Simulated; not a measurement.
# F6FeNb, r2SCAN: a self-consistent calculation at fixed positions

Program: an electronic-structure code (development build), plane waves with its own PAW datasets. The cell is strained, with displaced atoms. It was generated, and needn't be a real material.

## Input

Lengths are in Å, energies in eV and positions fractional. Keys for the starting density, mixing and convergence are left out.

```yaml
crystal:
  lattice:
    - [5.48077, 0.07697, -0.035439]
    - [-2.673727, 4.856205, -0.022143]
    - [-2.748835, 1.553243, 4.669517]
  atoms:
    - { symbol: F, position: [0.330051, 0.249331, 0.246167] }
    - { symbol: F, position: [0.739522, 0.834977, 0.253875] }
    - { symbol: F, position: [0.175304, 0.638657, 0.284494] }
    - { symbol: F, position: [0.63221, 0.728346, 0.732608] }
    - { symbol: F, position: [0.285735, 0.183585, 0.752363] }
    - { symbol: F, position: [0.827608, 0.355074, 0.745023] }
    - { symbol: Fe, position: [0.996595, 0.995424, 0.00031] }
    - { symbol: Nb, position: [0.489933, 0.507364, 0.488091] }
kpoints:
  mp_grid: { grid: [4, 4, 4], shift: [0.0, 0.0, 0.0] }
magnetization:
  spin_polarized: false
scf:
  occupations: { method: fermi_dirac }
  lower_state_search: "off"
hamiltonian:
  pseudopotentials: { kind: paw }
  xc: r2scan
basis:
  ecutwfc: 500
```

## Result

- Free energy: -13910.9762 eV per cell, -1738.8720 eV per atom (its zero depends on the PAW datasets)
- Energy extrapolated to zero smearing: -13910.8709 eV per cell
- Valence electrons: 71
- k-points at the start of the run: 36
- Spin: not polarised

Electrons near each atom are the smooth valence density's integral over a sphere (radii in Å: F 0.96, Fe 1.40, Nb 1.40). The spheres may overlap, only waves up to 11 Å⁻¹ are summed, and the values aren't ionic charges.

| Atom | Electrons |
|---|---|
| F 1 | 6.74 |
| F 2 | 6.74 |
| F 3 | 6.82 |
| F 4 | 6.77 |
| F 5 | 6.75 |
| F 6 | 6.75 |
| Fe 7 | 15.17 |
| Nb 8 | 12.02 |

Long-wave Fourier components of the smooth valence density, as its integral over the cell times exp(-iG·r), in electrons:

| h k l | d, Å | Re | Im |
|---|---|---|---|
| 0 0 1 | 4.664 | 2.13 | -0.55 |
| 0 1 0 | 4.642 | 1.32 | 0.17 |
| 1 0 0 | 4.545 | 0.98 | -1.04 |
| 1 -1 -1 | 4.481 | 2.15 | -0.48 |
| 1 0 -1 | 4.016 | 29.4 | 2.30 |
| 0 1 1 | 3.979 | 30.2 | -2.76 |
| 1 -1 0 | 3.910 | 29.3 | 1.43 |
| 0 1 -1 | 2.868 | 11.1 | -0.83 |
| 1 1 0 | 2.837 | 3.43 | 0.54 |
| 1 -1 -2 | 2.816 | 9.61 | 2.03 |
| 1 0 1 | 2.809 | 9.44 | -0.47 |
| 1 -2 -1 | 2.769 | 4.62 | 0.90 |
| 2 -1 -1 | 2.739 | 4.13 | 1.30 |
| 1 1 -1 | 2.447 | -13.1 | -0.47 |

This state isn't known to be the ground state.
